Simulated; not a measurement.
# Zn2CaSb2, PBEsol: a self-consistent calculation at fixed positions

Program: an electronic-structure code (development build), plane waves with its own PAW datasets. The cell is disordered. It was generated, and needn't be a real material.

## Input

Lengths are in Å, energies in eV and positions fractional. Keys for the starting density, mixing and convergence are left out.

```yaml
crystal:
  lattice:
    - [4.979571, -0.550157, 0.627408]
    - [0.286603, 4.439766, -0.044523]
    - [0.363961, -0.610269, 6.378846]
  atoms:
    - { symbol: Zn, position: [0.65413, 0.380575, 0.714848] }
    - { symbol: Zn, position: [0.984931, 0.109572, 0.358605] }
    - { symbol: Ca, position: [0.545862, 0.918456, 0.076805] }
    - { symbol: Sb, position: [0.097144, 0.339126, 0.940947] }
    - { symbol: Sb, position: [0.248556, 0.653505, 0.532444] }
kpoints:
  mp_grid: { grid: [4, 4, 3], shift: [0.5, 0.0, 0.5] }
magnetization:
  spin_polarized: false
scf:
  occupations: { method: fermi_dirac }
  lower_state_search: "off"
hamiltonian:
  pseudopotentials: { kind: paw }
  xc: pbesol
basis:
  ecutwfc: 420
```

## Result

- Free energy: -21171.6795 eV per cell, -4234.3359 eV per atom (its zero depends on the PAW datasets)
- Energy extrapolated to zero smearing: -21171.6285 eV per cell
- Valence electrons: 64
- k-points at the start of the run: 24
- Spin: not polarised

Electrons near each atom are the smooth valence density's integral over a sphere (radii in Å: Zn 1.40, Ca 1.40, Sb 1.40). The spheres may overlap, only waves up to 11 Å⁻¹ are summed, and the values aren't ionic charges.

| Atom | Electrons |
|---|---|
| Zn 1 | 11.06 |
| Zn 2 | 11.05 |
| Ca 3 | 8.39 |
| Sb 4 | 13.03 |
| Sb 5 | 12.99 |

Long-wave Fourier components of the smooth valence density, as its integral over the cell times exp(-iG·r), in electrons:

| h k l | d, Å | Re | Im |
|---|---|---|---|
| 0 0 1 | 6.274 | -2.49 | 5.65 |
| 1 0 0 | 4.955 | 7.12 | -7.29 |
| 0 1 0 | 4.425 | -5.89 | -9.90 |
| 1 0 1 | 4.297 | -4.09 | -2.21 |
| 0 1 -1 | 3.788 | -1.96 | 9.49 |
| 1 0 -1 | 3.578 | -0.58 | 10.2 |
| 0 1 1 | 3.465 | 6.83 | -25.5 |
| 1 -1 0 | 3.347 | -6.69 | 16.8 |
| 1 1 0 | 3.256 | 9.13 | -6.34 |
| 1 -1 1 | 3.229 | 11.5 | -0.27 |
| 0 0 2 | 3.137 | 9.01 | 2.63 |
| 1 1 1 | 2.954 | -27.5 | -2.20 |
| 1 0 2 | 2.906 | 8.16 | 2.05 |
| 1 1 -1 | 2.829 | -22.2 | -9.05 |

This state isn't known to be the ground state.
